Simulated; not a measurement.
# Ru2Be4, HSE06: a self-consistent calculation at fixed positions

Program: an electronic-structure code (development build), plane waves with its own PAW datasets. The cell is a known structure type with other elements put in, then strained and with its atoms displaced. It was generated, and needn't be a real material.

## Input

Lengths are in Å, energies in eV and positions fractional. Keys for the starting density, mixing and convergence are left out.

```yaml
crystal:
  lattice:
    - [3.174341, 0.018302, -0.002847]
    - [1.551185, -6.236654, 0.011182]
    - [0.00282, 0.006351, -3.154167]
  atoms:
    - { symbol: Ru, position: [0.074835, 0.812253, 0.811837] }
    - { symbol: Ru, position: [0.889158, 0.209641, 0.210834] }
    - { symbol: Be, position: [0.71387, 0.527491, 0.699938] }
    - { symbol: Be, position: [0.280154, 0.493152, 0.27485] }
    - { symbol: Be, position: [0.407081, 0.130486, 0.703941] }
    - { symbol: Be, position: [0.550096, 0.89571, 0.367607] }
kpoints:
  mp_grid: { grid: [4, 2, 4], shift: [0, 0, 0] }
magnetization:
  spin_polarized: false
scf:
  occupations: { method: fermi_dirac }
hamiltonian:
  pseudopotentials: { kind: paw }
  xc: hse06
basis:
  ecutwfc: 420
```

## Result

The hybrid ran on the mesh above. Its free energy and density were then corrected to a 6×3×6 mesh, by adding the change that a PBE run showed between the two meshes.

- Free energy: -12133.0626 eV per cell, -2022.1771 eV per atom (its zero depends on the PAW datasets)
- Valence electrons: 40
- k-points at the start of the run: 20
- Spin: not polarised

Electrons near each atom are the smooth valence density's integral over a sphere (radii in Å: Ru 1.40, Be 1.31). The spheres may overlap, only waves up to 11 Å⁻¹ are summed, and the values aren't ionic charges.

| Atom | Electrons |
|---|---|
| Ru 1 | 15.38 |
| Ru 2 | 15.38 |
| Be 3 | 2.16 |
| Be 4 | 2.19 |
| Be 5 | 2.68 |
| Be 6 | 2.73 |

Long-wave Fourier components of the smooth valence density, as its integral over the cell times exp(-iG·r), in electrons:

| h k l | d, Å | Re | Im |
|---|---|---|---|
| 0 1 0 | 6.245 | 8.15 | -0.60 |
| 0 0 1 | 3.154 | 5.25 | -0.30 |
| 0 2 0 | 3.123 | -14.5 | 2.02 |
| 1 0 0 | 3.085 | 14.9 | 1.70 |
| 1 1 0 | 3.068 | 14.4 | 0.61 |
| 0 1 -1 | 2.820 | 17.6 | -0.18 |
| 0 1 1 | 2.811 | -14.2 | 1.98 |
| 1 -1 0 | 2.538 | -4.18 | -0.81 |
| 1 2 0 | 2.510 | -5.78 | 0.14 |
| 0 2 -1 | 2.224 | 3.87 | -0.31 |
| 0 2 1 | 2.215 | -10.5 | 2.14 |
| 1 0 1 | 2.208 | 10.5 | 0.38 |
| 1 0 -1 | 2.203 | -3.17 | -0.67 |
| 1 1 1 | 2.200 | -4.20 | 0.11 |

This state isn't known to be the ground state.
